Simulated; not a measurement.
# Li2Pt4C5, r2SCAN with spin-orbit coupling: a self-consistent calculation at fixed positions

Program: an electronic-structure code (development build), plane waves with its own PAW datasets. The cell is a known structure type with other elements put in, at an estimated volume. It was generated, and needn't be a real material.

## Input

Lengths are in Å, energies in eV and positions fractional. Keys for the starting density, mixing and convergence are left out.

```yaml
crystal:
  lattice:
    - [3.289159, 0.0, 0.0]
    - [-1.64458, 2.848506, 0.0]
    - [-1.64458, 0.949502, 13.515667]
  atoms:
    - { symbol: Li, position: [0.6298, 0.3702, 0.8894] }
    - { symbol: Pt, position: [0.1752, 0.8248, 0.5256] }
    - { symbol: Pt, position: [0.352, 0.648, 0.056] }
    - { symbol: C, position: [0.0, 0.0, 0.0] }
    - { symbol: C, position: [0.266, 0.734, 0.798] }
    - { symbol: Pt, position: [0.0696, 0.9304, 0.2088] }
    - { symbol: Li, position: [0.8984, 0.1016, 0.6952] }
    - { symbol: C, position: [0.5303, 0.4697, 0.5909] }
    - { symbol: C, position: [0.3993, 0.6007, 0.1979] }
    - { symbol: Pt, position: [0.4502, 0.5498, 0.3506] }
    - { symbol: C, position: [0.1283, 0.8717, 0.3849] }
kpoints:
  mp_grid: { grid: [6, 6, 2], shift: [0.0, 0.0, 0.0] }
magnetization:
  noncollinear: true
  spin_orbit: true
scf:
  occupations: { method: fermi_dirac, width: 0.1103 }
hamiltonian:
  pseudopotentials: { kind: paw_fr }
  xc: r2scan
basis:
  ecutwfc: 500
```

## Result

- Free energy: -51700.7934 eV per cell, -4700.0721 eV per atom (its zero depends on the PAW datasets)
- Energy extrapolated to zero smearing: -51700.6667 eV per cell
- Valence electrons: 98
- k-points at the start of the run: 26
- Spin: spinor wavefunctions, with every site's spin moment under 0.01 μB

Electrons near each atom are the smooth valence density's integral over a sphere (radii in Å: Li 1.40, Pt 1.40, C 1.06). The spheres may overlap, only waves up to 11 Å⁻¹ are summed, and the values aren't ionic charges.

| Atom | Electrons |
|---|---|
| Li 1 | 2.97 |
| Pt 2 | 17.47 |
| Pt 3 | 17.66 |
| C 4 | 3.79 |
| C 5 | 3.17 |
| Pt 6 | 18.03 |
| Li 7 | 2.90 |
| C 8 | 3.68 |
| C 9 | 4.69 |
| Pt 10 | 17.89 |
| C 11 | 4.40 |

Long-wave Fourier components of the smooth valence density, as its integral over the cell times exp(-iG·r), in electrons:

| h k l | d, Å | Re | Im |
|---|---|---|---|
| 0 0 1 | 13.516 | -5.33 | -30.0 |
| 0 0 2 | 6.758 | 6.81 | -7.01 |
| 0 0 3 | 4.505 | -0.97 | 0.95 |
| 0 0 4 | 3.379 | 6.22 | -13.9 |
| 0 1 0 | 2.841 | -2.16 | 27.0 |
| 1 -1 -1 | 2.841 | -2.16 | 27.0 |
| 1 0 0 | 2.841 | -2.16 | -27.0 |
| 0 1 1 | 2.821 | 9.02 | -0.86 |
| 1 -1 0 | 2.821 | 9.02 | -0.86 |
| 1 0 -1 | 2.821 | 9.02 | 0.86 |
| 1 -1 -2 | 2.742 | -11.6 | -4.00 |
| 0 1 -1 | 2.742 | -11.6 | -4.00 |
| 1 0 1 | 2.742 | -11.6 | 4.00 |
| 0 0 5 | 2.703 | 7.34 | 5.45 |

A later search on this cell and these settings reached a lower state, so the state above isn't the ground state.
